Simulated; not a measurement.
# Ag6Si6Eu3, r2SCAN +U: a self-consistent calculation at fixed positions

Program: an electronic-structure code (development build), plane waves with its own PAW datasets. The cell is a slab in vacuum. It was generated, and needn't be a real material.

## Input

Lengths are in Å, energies in eV and positions fractional. Keys for the starting density, mixing and convergence are left out.

```yaml
crystal:
  lattice:
    - [4.303965, 0.0, 0.0]
    - [0.007122, -4.284515, 0.0]
    - [0.0, 0.0, 31.39666606]
  atoms:
    - { symbol: Ag, position: [0.405413, 0.954146, 0.31236701] }
    - { symbol: Ag, position: [0.960071, 0.479809, 0.48105357] }
    - { symbol: Ag, position: [0.433342, 0.951764, 0.64649228] }
    - { symbol: Ag, position: [0.924327, 0.435627, 0.31539769] }
    - { symbol: Ag, position: [0.426928, 0.946768, 0.47662419] }
    - { symbol: Ag, position: [0.93623, 0.450447, 0.64636269] }
    - { symbol: Si, position: [0.42904, 0.426374, 0.27072938] }
    - { symbol: Si, position: [0.944752, 0.921284, 0.43446015] }
    - { symbol: Si, position: [0.437906, 0.466295, 0.6051764] }
    - { symbol: Si, position: [0.93272, 0.957231, 0.35326909] }
    - { symbol: Si, position: [0.468048, 0.462102, 0.51995367] }
    - { symbol: Si, position: [0.932028, 0.962306, 0.6904876] }
    - { symbol: Eu, position: [0.451227, 0.455255, 0.39547425] }
    - { symbol: Eu, position: [0.933293, 0.961726, 0.5616065] }
    - { symbol: Eu, position: [0.448333, 0.482157, 0.72927062] }
kpoints:
  mp_grid: { grid: [4, 4, 1], shift: [0.5, 0.0, 0.0] }
magnetization:
  spin_polarized: false
scf:
  occupations: { method: fermi_dirac }
hamiltonian:
  pseudopotentials: { kind: paw }
  xc: r2scan
  hubbard:
    projectors: all-electron-ortho-atomic
    sites: [{ species: Eu, l: f, u_eff: 7.21 }]
efield:
  axis: 3
  dipole_correction: true
  amplitude: 0.204
basis:
  ecutwfc: 500
```

## Result

- Free energy: -75774.0203 eV per cell, -5051.6014 eV per atom (its zero depends on the PAW datasets)
- Energy extrapolated to zero smearing: -75773.9138 eV per cell
- Valence electrons: 189
- k-points at the start of the run: 8
- Spin: not polarised

Electrons near each atom are the smooth valence density's integral over a sphere (radii in Å: Ag 1.40, Si 1.40, Eu 1.40). The spheres may overlap, only waves up to 11 Å⁻¹ are summed, and the values aren't ionic charges.

| Atom | Electrons |
|---|---|
| Ag 1 | 18.32 |
| Ag 2 | 18.38 |
| Ag 3 | 18.34 |
| Ag 4 | 18.34 |
| Ag 5 | 18.35 |
| Ag 6 | 18.34 |
| Si 7 | 3.11 |
| Si 8 | 3.45 |
| Si 9 | 3.42 |
| Si 10 | 3.52 |
| Si 11 | 3.44 |
| Si 12 | 3.31 |
| Eu 13 | 14.52 |
| Eu 14 | 14.49 |
| Eu 15 | 14.46 |

Eigenvalues of the Hubbard occupation matrices (for one spin):

- Eu 13 4f: 0.00 0.00 0.01 0.01 1.00 1.00 1.00
- Eu 14 4f: 0.00 0.01 0.01 0.01 1.00 1.00 1.00
- Eu 15 4f: 0.01 0.01 0.01 0.02 1.00 1.00 1.00

Long-wave Fourier components of the smooth valence density, as the integral over the cell of the density times exp(-iG·r), in electrons:

| h k l | d, Å | Re | Im |
|---|---|---|---|
| 0 0 1 | 31.397 | -121 | 0.96 |
| 0 0 2 | 15.698 | -0.08 | 0.95 |
| 0 0 3 | 10.466 | 45.3 | -0.56 |
| 0 0 4 | 7.849 | -0.86 | 0.85 |
| 0 0 5 | 6.279 | -46.0 | -15.5 |
| 0 0 6 | 5.233 | 42.5 | 38.4 |
| 0 0 7 | 4.485 | -14.6 | -37.5 |
| 1 0 0 | 4.304 | -9.70 | -6.94 |
| 0 1 0 | 4.285 | -11.8 | -0.26 |
| 1 0 1 | 4.264 | -3.56 | 1.48 |
| 1 0 -1 | 4.264 | 1.12 | 2.61 |
| 0 1 1 | 4.245 | -1.97 | -3.80 |
| 0 1 -1 | 4.245 | 3.88 | -1.28 |
| 1 0 2 | 4.151 | 21.6 | -6.84 |

This state isn't known to be the ground state. Spin polarisation was switched off, and a magnetic state may lie much lower.
